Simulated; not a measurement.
# K4O6Te2, a composed functional: a self-consistent calculation at fixed positions

Program: an electronic-structure code (development build), plane waves with its own PAW datasets. The cell is strained, with displaced atoms. It was generated, and needn't be a real material.

## Input

Lengths are in Å, energies in eV and positions fractional. Keys for the starting density, mixing and convergence are left out.

```yaml
crystal:
  lattice:
    - [3.15858, 5.414388, 0.084058]
    - [-3.104315, 5.383058, 0.03003]
    - [0.060825, 0.074156, 7.034627]
  atoms:
    - { symbol: K, position: [0.0169, 0.993693, 0.982816] }
    - { symbol: O, position: [0.26763, 0.097669, 0.249497] }
    - { symbol: O, position: [0.617551, 0.258214, 0.271448] }
    - { symbol: O, position: [0.108319, 0.6159, 0.25896] }
    - { symbol: O, position: [0.732237, 0.891714, 0.730165] }
    - { symbol: O, position: [0.37966, 0.743405, 0.744397] }
    - { symbol: O, position: [0.887143, 0.382377, 0.762866] }
    - { symbol: K, position: [0.327496, 0.325681, 0.617147] }
    - { symbol: K, position: [0.663564, 0.648854, 0.366731] }
    - { symbol: Te, position: [0.333262, 0.326297, 0.142599] }
    - { symbol: Te, position: [0.700595, 0.65792, 0.847674] }
    - { symbol: K, position: [0.992949, 0.995147, 0.488597] }
kpoints:
  mp_grid: { grid: [4, 4, 3], shift: [0.5, 0.5, 0.5] }
magnetization:
  spin_polarized: false
scf:
  occupations: { method: fermi_dirac }
  lower_state_search: "off"
hamiltonian:
  pseudopotentials: { kind: paw }
  xc: { exchange: b88, correlation: none }
basis:
  ecutwfc: 420
```

## Result

- Free energy: -23302.7553 eV per cell, -1941.8963 eV per atom (its zero depends on the PAW datasets)
- Energy extrapolated to zero smearing: -23302.7553 eV per cell
- Valence electrons: 104
- k-points at the start of the run: 24
- Spin: not polarised

Electrons near each atom are the smooth valence density's integral over a sphere (radii in Å: K 1.40, O 0.95, Te 1.40). The spheres may overlap, only waves up to 11 Å⁻¹ are summed, and the values aren't ionic charges.

| Atom | Electrons |
|---|---|
| K 1 | 7.88 |
| O 2 | 5.75 |
| O 3 | 5.70 |
| O 4 | 5.73 |
| O 5 | 5.81 |
| O 6 | 5.64 |
| O 7 | 5.97 |
| K 8 | 7.84 |
| K 9 | 7.84 |
| Te 10 | 15.07 |
| Te 11 | 15.76 |
| K 12 | 7.88 |

Long-wave Fourier components of the smooth valence density, as the integral over the cell of the density times exp(-iG·r), in electrons:

| h k l | d, Å | Re | Im |
|---|---|---|---|
| 0 0 1 | 7.033 | 4.28 | 0.21 |
| 1 0 0 | 5.440 | -4.06 | 0.48 |
| 1 1 0 | 5.398 | -8.81 | -0.09 |
| 0 1 0 | 5.394 | -5.99 | -0.40 |
| 1 0 1 | 4.357 | -19.6 | 1.30 |
| 1 1 1 | 4.326 | 13.4 | -2.98 |
| 0 1 -1 | 4.289 | 15.3 | -0.34 |
| 0 1 1 | 4.271 | -21.1 | -0.39 |
| 1 0 -1 | 4.251 | 18.4 | -3.05 |
| 1 1 -1 | 4.239 | -21.3 | -0.08 |
| 0 0 2 | 3.516 | -23.7 | 2.78 |
| 2 1 0 | 3.133 | 28.8 | -2.11 |
| 1 -1 0 | 3.131 | 29.2 | -4.46 |
| 1 2 0 | 3.107 | 31.4 | 1.42 |

This state isn't known to be the ground state.
